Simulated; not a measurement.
# AgDy, PBE: a self-consistent calculation at fixed positions

Program: an electronic-structure code (development build), plane waves with its own PAW datasets. The cell is a known structure type with other elements put in, at an estimated volume. It was generated, and needn't be a real material.

## Input

Lengths are in Å, energies in eV and positions fractional. Keys for the starting density, mixing and convergence are left out.

```yaml
crystal:
  lattice:
    - [3.745838, 0.0, 0.0]
    - [0.0, 3.745838, 0.0]
    - [0.0, 0.0, 3.721692]
  atoms:
    - { symbol: Ag, position: [0.5, 0.5, 0.5] }
    - { symbol: Dy, position: [0.0, 0.0, 0.0] }
kpoints:
  mp_grid: { grid: [5, 5, 5], shift: [0.0, 0.0, 0.5] }
magnetization:
  spin_polarized: false
scf:
  occupations: { method: methfessel_paxton, width: 0.0107 }
  lower_state_search: "off"
hamiltonian:
  pseudopotentials: { kind: paw }
  xc: pbe
basis:
  ecutwfc: 420
```

## Result

- Free energy: -18192.5405 eV per cell, -9096.2703 eV per atom (its zero depends on the PAW datasets)
- Energy extrapolated to zero smearing: -18192.5404 eV per cell
- Valence electrons: 39
- k-points at the start of the run: 18
- Spin: not polarised

Electrons near each atom are the smooth valence density's integral over a sphere (radii in Å: Ag 1.40, Dy 1.40). The spheres may overlap, only waves up to 11 Å⁻¹ are summed, and the values aren't ionic charges.

| Atom | Electrons |
|---|---|
| Ag 1 | 18.06 |
| Dy 2 | 17.84 |

Long-wave Fourier components of the smooth valence density, as its integral over the cell times exp(-iG·r), in electrons:

| h k l | d, Å | Re | Im |
|---|---|---|---|
| 1 1 0 | 2.649 | 22.9 | 0.00 |
| 1 -1 0 | 2.649 | 22.9 | 0.00 |
| 0 1 1 | 2.640 | 22.9 | 0.00 |
| 0 1 -1 | 2.640 | 22.9 | 0.00 |
| 1 0 1 | 2.640 | 22.9 | 0.00 |
| 1 0 -1 | 2.640 | 22.9 | 0.00 |
| 1 1 1 | 2.158 | 0.45 | 0.00 |
| 1 1 -1 | 2.158 | 0.45 | 0.00 |
| 1 -1 1 | 2.158 | 0.45 | 0.00 |
| 1 -1 -1 | 2.158 | 0.45 | 0.00 |
| 0 2 0 | 1.873 | 15.6 | 0.00 |
| 2 0 0 | 1.873 | 15.6 | 0.00 |
| 0 0 2 | 1.861 | 15.4 | 0.00 |
| 1 2 0 | 1.675 | 0.49 | 0.00 |

A later search on this cell and these settings reached a state 23 meV per atom lower, so the state above isn't the ground state.
